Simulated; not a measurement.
# SeAg, PBE: a self-consistent calculation at fixed positions

Program: an electronic-structure code (development build), plane waves with its own PAW datasets. The system is an isolated atom, molecule or cluster in a periodic box.

## Input

Lengths are in Å, energies in eV and positions fractional. Keys for the starting density, mixing and convergence are left out.

```yaml
crystal:
  lattice:
    - [9.585647, 0.0, 0.0]
    - [0.0, 7.238319, 0.0]
    - [0.0, 0.0, 8.417805]
  atoms:
    - { symbol: Se, position: [0.278955, 0.740355, 0.737099] }
    - { symbol: Ag, position: [0.956084, 0.763232, 0.690778] }
kpoints:
  mp_grid: { grid: [1, 1, 1], shift: [0.0, 0.0, 0.0] }
magnetization:
  spin_polarized: false
scf:
  occupations: { method: fermi_dirac }
  lower_state_search: "off"
hamiltonian:
  pseudopotentials: { kind: paw }
  xc: pbe
basis:
  ecutwfc: 420
```

## Result

- Free energy: -13055.7698 eV per cell, -6527.8849 eV per atom (its zero depends on the PAW datasets)
- Energy extrapolated to zero smearing: -13055.6570 eV per cell
- Valence electrons: 35
- k-points at the start of the run: 1
- Spin: not polarised

Electrons near each atom are the smooth valence density's integral over a sphere (radii in Å: Se 1.40, Ag 1.40). The spheres may overlap, only waves up to 11 Å⁻¹ are summed, and the values aren't ionic charges.

| Atom | Electrons |
|---|---|
| Se 1 | 14.56 |
| Ag 2 | 17.73 |

Long-wave Fourier components of the smooth valence density, as its integral over the cell times exp(-iG·r), in electrons:

| h k l | d, Å | Re | Im |
|---|---|---|---|
| 1 0 0 | 9.586 | 14.5 | -10.5 |
| 0 0 1 | 8.418 | -7.67 | 31.7 |
| 0 1 0 | 7.238 | 0.54 | 32.2 |
| 1 0 1 | 6.325 | 4.32 | 12.2 |
| 1 0 -1 | 6.325 | -15.8 | -13.2 |
| 1 1 0 | 5.776 | 11.0 | 14.7 |
| 1 -1 0 | 5.776 | -8.08 | -12.3 |
| 0 1 1 | 5.488 | -29.7 | -6.68 |
| 0 1 -1 | 5.488 | 28.9 | -7.53 |
| 2 0 0 | 4.793 | 0.92 | 13.0 |
| 1 1 1 | 4.763 | -12.9 | 5.04 |
| 1 1 -1 | 4.763 | 12.9 | -16.1 |
| 1 -1 1 | 4.763 | 9.72 | -2.79 |
| 1 -1 -1 | 4.763 | -11.6 | 13.1 |

This state isn't known to be the ground state.
